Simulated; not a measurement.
# Pb4K4Mn2, a composed functional: a self-consistent calculation at fixed positions

Program: an electronic-structure code (development build), plane waves with its own PAW datasets. The cell is a known structure type with other elements put in, at an estimated volume. It was generated, and needn't be a real material.

## Input

Lengths are in Å, energies in eV and positions fractional. Keys for the starting density, mixing and convergence are left out.

```yaml
crystal:
  lattice:
    - [0.0, 0.0, 6.813891]
    - [7.413688, 0.0, 0.0]
    - [3.706844, 6.991847, -3.406946]
  atoms:
    - { symbol: Pb, position: [0.8911, 0.31, 0.7822] }
    - { symbol: Pb, position: [0.1089, 0.69, 0.2178] }
    - { symbol: Pb, position: [0.6089, 0.0922, 0.2178] }
    - { symbol: Pb, position: [0.3911, 0.9078, 0.7822] }
    - { symbol: K, position: [0.1445, 0.1835, 0.289] }
    - { symbol: K, position: [0.8555, 0.8165, 0.711] }
    - { symbol: K, position: [0.3555, 0.4725, 0.711] }
    - { symbol: K, position: [0.6445, 0.5275, 0.289] }
    - { symbol: Mn, position: [0.25, 0.0, 0.0] }
    - { symbol: Mn, position: [0.75, 0.0, 0.0] }
kpoints:
  mp_grid: { grid: [3, 3, 3], shift: [0.0, 0.0, 0.5] }
magnetization:
  spin_polarized: false
scf:
  occupations: { method: gaussian, width: 0.0129 }
  lower_state_search: "off"
hamiltonian:
  pseudopotentials: { kind: paw }
  xc: { exchange: { rpbe: 0.8, slater: 0.2 }, correlation: pbesol }
basis:
  ecutwfc: 420
```

## Result

- Free energy: -61323.6148 eV per cell, -6132.3615 eV per atom (its zero depends on the PAW datasets)
- Energy extrapolated to zero smearing: -61323.6108 eV per cell
- Valence electrons: 122
- k-points at the start of the run: 8
- Spin: not polarised

Electrons near each atom are the smooth valence density's integral over a sphere (radii in Å: Pb 1.40, K 1.40, Mn 1.40). The spheres may overlap, only waves up to 11 Å⁻¹ are summed, and the values aren't ionic charges.

| Atom | Electrons |
|---|---|
| Pb 1 | 12.11 |
| Pb 2 | 12.11 |
| Pb 3 | 12.11 |
| Pb 4 | 12.11 |
| K 5 | 7.85 |
| K 6 | 7.85 |
| K 7 | 7.85 |
| K 8 | 7.85 |
| Mn 9 | 14.22 |
| Mn 10 | 14.22 |

Long-wave Fourier components of the smooth valence density, as its integral over the cell times exp(-iG·r), in electrons:

| h k l | d, Å | Re | Im |
|---|---|---|---|
| 0 0 1 | 6.992 | 30.2 | 0.00 |
| 0 1 0 | 6.550 | 30.1 | 0.00 |
| 0 1 1 | 6.550 | 30.1 | 0.00 |
| 1 1 1 | 4.076 | 14.9 | 0.00 |
| 1 -1 0 | 4.076 | -14.9 | 0.00 |
| 1 1 -1 | 4.076 | -14.9 | 0.00 |
| 1 -1 -2 | 4.076 | 14.9 | 0.00 |
| 0 1 2 | 3.946 | 29.2 | 0.00 |
| 0 1 -1 | 3.946 | 29.2 | 0.00 |
| 0 2 1 | 3.707 | -19.9 | 0.00 |
| 0 0 2 | 3.496 | -29.4 | 0.00 |
| 2 0 -1 | 3.407 | 33.7 | 0.00 |
| 0 2 0 | 3.275 | 19.4 | 0.00 |
| 0 2 2 | 3.275 | 19.4 | 0.00 |

This state isn't known to be the ground state.
